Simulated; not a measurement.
# K2O4Yb2, r2SCAN +U with spin-orbit coupling: a self-consistent calculation at fixed positions

Program: an electronic-structure code (development build), plane waves with its own PAW datasets. The cell is a known structure type with other elements put in, at an estimated volume. It was generated, and needn't be a real material.

## Input

Lengths are in Å, energies in eV and positions fractional. Keys for the starting density, mixing and convergence are left out.

```yaml
crystal:
  lattice:
    - [1.675281, 0.967222, 6.301541]
    - [-1.675281, 2.901665, 0.0]
    - [1.675281, 4.836108, -6.301541]
  atoms:
    - { symbol: K, position: [0.0, 0.0, 0.0] }
    - { symbol: K, position: [0.5, 0.0, 0.5] }
    - { symbol: O, position: [0.446, 0.223, 0.777] }
    - { symbol: O, position: [0.946, 0.223, 0.277] }
    - { symbol: O, position: [0.054, 0.777, 0.723] }
    - { symbol: O, position: [0.554, 0.777, 0.223] }
    - { symbol: Yb, position: [0.0, 0.5, 0.5], spin: 1, spin_axis: [0.42195, 0.88463, 0.19845] }
    - { symbol: Yb, position: [0.5, 0.5, 0.0], spin: 1, spin_axis: [0.42195, 0.88463, 0.19845] }
kpoints:
  mp_grid: { grid: [4, 6, 3], shift: [0.5, 0.0, 0.0] }
magnetization:
  noncollinear: true
  spin_orbit: true
scf:
  occupations: { method: fermi_dirac }
hamiltonian:
  pseudopotentials: { kind: paw_fr }
  xc: r2scan
  hubbard:
    projectors: all-electron-ortho-atomic
    sites: [{ species: Yb, l: f, u_eff: 4.9 }]
total_charge: -1
basis:
  ecutwfc: 500
```

## Result

- Free energy: -32920.2940 eV per cell, -4115.0368 eV per atom (its zero depends on the PAW datasets)
- Energy extrapolated to zero smearing: -32920.2246 eV per cell
- Valence electrons: 91
- k-points at the start of the run: 36
- Spin: spinor wavefunctions
- Total spin moment of the cell: about (0.4, 0.8, 0.2) μB

Electrons near each atom are the smooth valence density's integral over a sphere (radii in Å: K 1.40, O 0.95, Yb 1.40). The spheres may overlap, only waves up to 11 Å⁻¹ are summed, and the values aren't ionic charges. The spin moments are the program's own, under a smooth weight round each atom that overlaps its neighbours', so an atom can show some of a neighbour's spin and they needn't add up to the total.

| Atom | Electrons | Spin moment (x, y, z), μB |
|---|---|---|
| K 1 | 7.95 | 0.00, -0.01, 0.00 |
| K 2 | 7.95 | 0.00, -0.01, 0.00 |
| O 3 | 5.77 | 0.01, 0.02, 0.00 |
| O 4 | 5.77 | 0.01, 0.02, 0.00 |
| O 5 | 5.77 | 0.01, 0.02, 0.00 |
| O 6 | 5.77 | 0.01, 0.02, 0.00 |
| Yb 7 | 22.52 | 0.19, 0.40, 0.09 |
| Yb 8 | 22.52 | 0.19, 0.40, 0.09 |

Eigenvalues of the Hubbard occupation matrices (spin and orbital together):

- Yb 7 4f: 0.44 1.00 1.00 1.00 1.00 1.00 1.00 1.00 1.00 1.00 1.00 1.00 1.00 1.00
- Yb 8 4f: 0.44 1.00 1.00 1.00 1.00 1.00 1.00 1.00 1.00 1.00 1.00 1.00 1.00 1.00

Long-wave Fourier components of the smooth valence density, as its integral over the cell times exp(-iG·r), in electrons:

| h k l | d, Å | Re | Im |
|---|---|---|---|
| 1 0 -1 | 6.301 | -39.4 | 0.00 |
| 2 0 -2 | 3.151 | 34.1 | 0.00 |
| 1 0 1 | 2.868 | -19.3 | 0.00 |
| 0 1 0 | 2.868 | -19.3 | 0.00 |
| 0 1 2 | 2.868 | -19.3 | 0.00 |
| 0 0 2 | 2.774 | 24.2 | 0.00 |
| 1 -1 -1 | 2.774 | 24.2 | 0.00 |
| 1 1 1 | 2.774 | 24.2 | 0.00 |
| 2 0 0 | 2.473 | 49.5 | 0.00 |
| 1 1 -1 | 2.473 | 49.5 | 0.00 |
| 1 -1 -3 | 2.473 | 49.5 | 0.00 |
| 1 0 -3 | 2.302 | -8.94 | 0.00 |
| 2 -1 -2 | 2.302 | -8.94 | 0.00 |
| 2 1 0 | 2.302 | -8.94 | 0.00 |

This state isn't known to be the ground state.
